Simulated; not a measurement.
# Cs3Cl6Sc, r2SCAN: a self-consistent calculation at fixed positions

Program: an electronic-structure code (development build), plane waves with its own PAW datasets. The cell is a known structure type with other elements put in, at an estimated volume, with no exact symmetry. It was generated, and needn't be a real material.

## Input

Lengths are in Å, energies in eV and positions fractional. Keys for the starting density, mixing and convergence are left out.

```yaml
crystal:
  lattice:
    - [0.05391529, 5.62132328, 5.3207928]
    - [5.3920261, 0.08248586, 5.29222222]
    - [5.43617, 5.63689661, 0.03834196]
  atoms:
    - { symbol: Cs, position: [0.24957, 0.228506, 0.26924] }
    - { symbol: Cs, position: [0.7257, 0.76362, 0.759011] }
    - { symbol: Cs, position: [0.522396, 0.488799, 0.485184] }
    - { symbol: Cl, position: [0.221708, 0.78419, 0.742799] }
    - { symbol: Cl, position: [0.759219, 0.226172, 0.785672] }
    - { symbol: Cl, position: [0.784409, 0.219273, 0.238018] }
    - { symbol: Cl, position: [0.254971, 0.763991, 0.261437] }
    - { symbol: Cl, position: [0.755173, 0.782974, 0.234656] }
    - { symbol: Cl, position: [0.238453, 0.262626, 0.77773] }
    - { symbol: Sc, position: [0.009405, 0.989926, 0.993322] }
kpoints:
  mp_grid: { grid: [3, 3, 3], shift: [0.5, 0.5, 0.5] }
magnetization:
  spin_polarized: false
scf:
  occupations: { method: fermi_dirac }
  lower_state_search: "off"
hamiltonian:
  pseudopotentials: { kind: paw }
  xc: r2scan
basis:
  ecutwfc: 500
```

## Result

- Free energy: -25720.7799 eV per cell, -2572.0780 eV per atom (its zero depends on the PAW datasets)
- Energy extrapolated to zero smearing: -25720.7799 eV per cell
- Valence electrons: 80
- k-points at the start of the run: 14
- Spin: not polarised

Electrons near each atom are the smooth valence density's integral over a sphere (radii in Å: Cs 1.40, Cl 1.28, Sc 1.40). The spheres may overlap, only waves up to 11 Å⁻¹ are summed, and the values aren't ionic charges.

| Atom | Electrons |
|---|---|
| Cs 1 | 6.67 |
| Cs 2 | 6.67 |
| Cs 3 | 6.90 |
| Cl 4 | 6.27 |
| Cl 5 | 6.25 |
| Cl 6 | 6.28 |
| Cl 7 | 6.25 |
| Cl 8 | 6.30 |
| Cl 9 | 6.27 |
| Sc 10 | 9.36 |

Long-wave Fourier components of the smooth valence density, as its integral over the cell times exp(-iG·r), in electrons:

| h k l | d, Å | Re | Im |
|---|---|---|---|
| 1 1 1 | 6.320 | 1.97 | 0.29 |
| 0 0 1 | 6.261 | 4.71 | -0.43 |
| 1 0 0 | 6.239 | 4.62 | 0.29 |
| 0 1 0 | 6.196 | 8.52 | -0.02 |
| 1 0 1 | 5.587 | 14.4 | 2.19 |
| 0 1 1 | 5.386 | 14.2 | -1.33 |
| 1 1 0 | 5.287 | 14.3 | -0.72 |
| 1 1 2 | 3.913 | 11.6 | 0.69 |
| 2 1 1 | 3.864 | 11.4 | 3.59 |
| 1 -1 0 | 3.844 | 11.7 | 0.93 |
| 0 1 -1 | 3.817 | 11.5 | -0.29 |
| 1 2 1 | 3.776 | 11.5 | 2.95 |
| 1 0 -1 | 3.770 | 11.1 | 0.82 |
| 2 1 2 | 3.369 | -0.34 | 0.61 |

This state isn't known to be the ground state.
